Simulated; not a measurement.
# Li3ZrAl2, PBE: a self-consistent calculation at fixed positions

Program: an electronic-structure code (development build), plane waves with its own PAW datasets. The cell is a known structure type with other elements put in, then strained and with its atoms displaced. It was generated, and needn't be a real material.

## Input

Lengths are in Å, energies in eV and positions fractional. Keys for the starting density, mixing and convergence are left out.

```yaml
crystal:
  lattice:
    - [4.113446, -0.05986, 0.058036]
    - [-2.108563, 3.609781, 0.049916]
    - [0.091882, 0.144299, 6.168613]
  atoms:
    - { symbol: Li, position: [0.366837, 0.695171, 0.642336] }
    - { symbol: Li, position: [0.695605, 0.364101, 0.351896] }
    - { symbol: Li, position: [0.004222, 0.026519, 0.488624] }
    - { symbol: Zr, position: [0.990055, 0.009323, 0.990942] }
    - { symbol: Al, position: [0.304115, 0.61779, 0.259432] }
    - { symbol: Al, position: [0.696483, 0.345696, 0.780521] }
kpoints:
  mp_grid: { grid: [5, 5, 3], shift: [0.5, 0.0, 0.0] }
magnetization:
  spin_polarized: false
scf:
  occupations: { method: fermi_dirac }
  lower_state_search: "off"
hamiltonian:
  pseudopotentials: { kind: paw }
  xc: pbe
basis:
  ecutwfc: 420
```

## Result

- Free energy: -5872.2121 eV per cell, -978.7020 eV per atom (its zero depends on the PAW datasets)
- Energy extrapolated to zero smearing: -5872.1561 eV per cell
- Valence electrons: 27
- k-points at the start of the run: 38
- Spin: not polarised

Electrons near each atom are the smooth valence density's integral over a sphere (radii in Å: Li 1.40, Zr 1.40, Al 1.40). The spheres may overlap, only waves up to 11 Å⁻¹ are summed, and the values aren't ionic charges.

| Atom | Electrons |
|---|---|
| Li 1 | 3.16 |
| Li 2 | 3.19 |
| Li 3 | 3.05 |
| Zr 4 | 10.08 |
| Al 5 | 2.21 |
| Al 6 | 2.26 |

Long-wave Fourier components of the smooth valence density, as its integral over the cell times exp(-iG·r), in electrons:

| h k l | d, Å | Re | Im |
|---|---|---|---|
| 0 0 1 | 6.162 | 4.42 | 0.29 |
| 1 -1 0 | 3.611 | 6.22 | 1.33 |
| 0 1 0 | 3.576 | 5.82 | -0.53 |
| 1 0 0 | 3.519 | 6.41 | 0.80 |
| 0 1 1 | 3.156 | 3.72 | 0.41 |
| 1 0 1 | 3.121 | 6.77 | 0.12 |
| 1 -1 1 | 3.120 | 3.55 | 0.40 |
| 1 -1 -1 | 3.111 | 6.90 | 0.15 |
| 0 0 2 | 3.081 | 5.76 | 1.25 |
| 0 1 -1 | 3.033 | 6.92 | -1.24 |
| 1 0 -1 | 2.994 | 3.47 | 0.67 |
| 0 1 2 | 2.389 | 9.12 | -0.26 |
| 1 0 2 | 2.376 | 3.54 | 1.26 |
| 1 -1 2 | 2.347 | 8.81 | 1.44 |

This state isn't known to be the ground state.
